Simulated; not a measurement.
# TeWO6Sr2, PBE: a self-consistent calculation at fixed positions

Program: an electronic-structure code (development build), plane waves with its own PAW datasets. The cell is a known structure type with other elements put in, then strained and with its atoms displaced. It was generated, and needn't be a real material.

## Input

Lengths are in Å, energies in eV and positions fractional. Keys for the starting density, mixing and convergence are left out.

```yaml
crystal:
  lattice:
    - [-0.022851, 4.128306, 4.248714]
    - [4.133415, -0.019989, 4.245852]
    - [4.00427, 3.996299, 0.109156]
  atoms:
    - { symbol: Te, position: [0.514167, 0.513509, 0.492884] }
    - { symbol: W, position: [0.977847, 0.993875, 0.009134] }
    - { symbol: O, position: [0.71955, 0.276486, 0.258884] }
    - { symbol: O, position: [0.266961, 0.744579, 0.283951] }
    - { symbol: O, position: [0.295851, 0.728479, 0.735846] }
    - { symbol: O, position: [0.733874, 0.269329, 0.749606] }
    - { symbol: O, position: [0.243727, 0.235645, 0.762376] }
    - { symbol: O, position: [0.684866, 0.715286, 0.3178] }
    - { symbol: Sr, position: [0.236115, 0.277403, 0.248393] }
    - { symbol: Sr, position: [0.706509, 0.756848, 0.771188] }
kpoints:
  mp_grid: { grid: [4, 4, 4], shift: [0.5, 0.0, 0.5] }
magnetization:
  spin_polarized: false
scf:
  occupations: { method: fermi_dirac }
  lower_state_search: "off"
hamiltonian:
  pseudopotentials: { kind: paw }
  xc: pbe
basis:
  ecutwfc: 420
```

## Result

- Free energy: -27854.8020 eV per cell, -2785.4802 eV per atom (its zero depends on the PAW datasets)
- Energy extrapolated to zero smearing: -27854.6583 eV per cell
- Valence electrons: 86
- k-points at the start of the run: 32
- Spin: not polarised

Electrons near each atom are the smooth valence density's integral over a sphere (radii in Å: Te 1.40, W 1.40, O 0.95, Sr 1.40). The spheres may overlap, only waves up to 11 Å⁻¹ are summed, and the values aren't ionic charges.

| Atom | Electrons |
|---|---|
| Te 1 | 16.52 |
| W 2 | 12.34 |
| O 3 | 5.75 |
| O 4 | 5.77 |
| O 5 | 5.79 |
| O 6 | 5.78 |
| O 7 | 5.62 |
| O 8 | 6.14 |
| Sr 9 | 7.98 |
| Sr 10 | 8.01 |

Long-wave Fourier components of the smooth valence density, as its integral over the cell times exp(-iG·r), in electrons:

| h k l | d, Å | Re | Im |
|---|---|---|---|
| 1 0 0 | 4.811 | -8.84 | 1.86 |
| 0 1 0 | 4.807 | -5.86 | 1.43 |
| 1 1 1 | 4.771 | -2.65 | 2.80 |
| 0 0 1 | 4.607 | -4.60 | -0.51 |
| 1 1 0 | 4.190 | 19.9 | -6.06 |
| 0 1 1 | 4.077 | 19.1 | -1.10 |
| 1 0 1 | 4.069 | 19.1 | -0.74 |
| 1 2 1 | 2.962 | 16.3 | -5.26 |
| 2 1 1 | 2.961 | 16.5 | -0.82 |
| 1 -1 0 | 2.936 | 16.7 | 3.77 |
| 1 0 -1 | 2.884 | 17.1 | -0.04 |
| 0 1 -1 | 2.879 | 16.6 | -5.04 |
| 1 1 2 | 2.827 | 15.9 | 0.62 |
| 2 2 1 | 2.543 | -1.85 | 5.28 |

This state isn't known to be the ground state.
